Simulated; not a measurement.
# C2RuRb2, PBE with spin-orbit coupling: a self-consistent calculation at fixed positions

Program: an electronic-structure code (development build), plane waves with its own PAW datasets. The cell is a known structure type with other elements put in, then strained and with its atoms displaced. It was generated, and needn't be a real material.

## Input

Lengths are in Å, energies in eV and positions fractional. Keys for the starting density, mixing and convergence are left out.

```yaml
crystal:
  lattice:
    - [5.457645, 0.0366, -0.075478]
    - [-2.697126, 4.64091, 0.025656]
    - [-0.073449, -0.013578, 5.331525]
  atoms:
    - { symbol: C, position: [0.995635, 0.994847, 0.374276] }
    - { symbol: C, position: [0.004604, 0.001395, 0.618438] }
    - { symbol: Ru, position: [0.001132, 0.99647, 0.001094] }
    - { symbol: Rb, position: [0.342001, 0.671844, 0.275181] }
    - { symbol: Rb, position: [0.663417, 0.331304, 0.723727] }
kpoints:
  mp_grid: { grid: [4, 4, 4], shift: [0.0, 0.5, 0.0] }
magnetization:
  noncollinear: true
  spin_orbit: true
scf:
  occupations: { method: fermi_dirac }
hamiltonian:
  pseudopotentials: { kind: paw_fr }
  xc: pbe
basis:
  ecutwfc: 420
```

## Result

- Free energy: -12914.8855 eV per cell, -2582.9771 eV per atom (its zero depends on the PAW datasets)
- Energy extrapolated to zero smearing: -12914.7674 eV per cell
- Valence electrons: 42
- k-points at the start of the run: 32
- Spin: spinor wavefunctions, with every site's spin moment under 0.01 μB

Electrons near each atom are the smooth valence density's integral over a sphere (radii in Å: C 1.06, Ru 1.40, Rb 1.40). The spheres may overlap, only waves up to 11 Å⁻¹ are summed, and the values aren't ionic charges.

| Atom | Electrons |
|---|---|
| C 1 | 4.21 |
| C 2 | 4.17 |
| Ru 3 | 15.14 |
| Rb 4 | 7.48 |
| Rb 5 | 7.48 |

Long-wave Fourier components of the smooth valence density, as its integral over the cell times exp(-iG·r), in electrons:

| h k l | d, Å | Re | Im |
|---|---|---|---|
| 0 0 1 | 5.330 | 6.51 | -0.21 |
| 1 0 0 | 4.736 | 12.9 | 0.02 |
| 1 -1 0 | 4.681 | 13.4 | -0.42 |
| 0 1 0 | 4.659 | 13.4 | 0.42 |
| 1 0 -1 | 3.587 | 16.4 | -0.09 |
| 1 -1 -1 | 3.555 | -0.86 | -0.02 |
| 0 1 -1 | 3.516 | -0.93 | 0.47 |
| 0 1 1 | 3.499 | 16.5 | -0.03 |
| 1 0 1 | 3.495 | -0.34 | -0.14 |
| 1 -1 1 | 3.481 | 16.3 | -0.47 |
| 2 -1 0 | 2.728 | 20.1 | -0.55 |
| 1 1 0 | 2.715 | 19.9 | -0.02 |
| 1 -2 0 | 2.684 | 19.7 | -0.52 |
| 0 0 2 | 2.665 | 1.92 | -0.17 |

A later search on this cell and these settings reached a state 19 meV per atom lower, so the state above isn't the ground state.
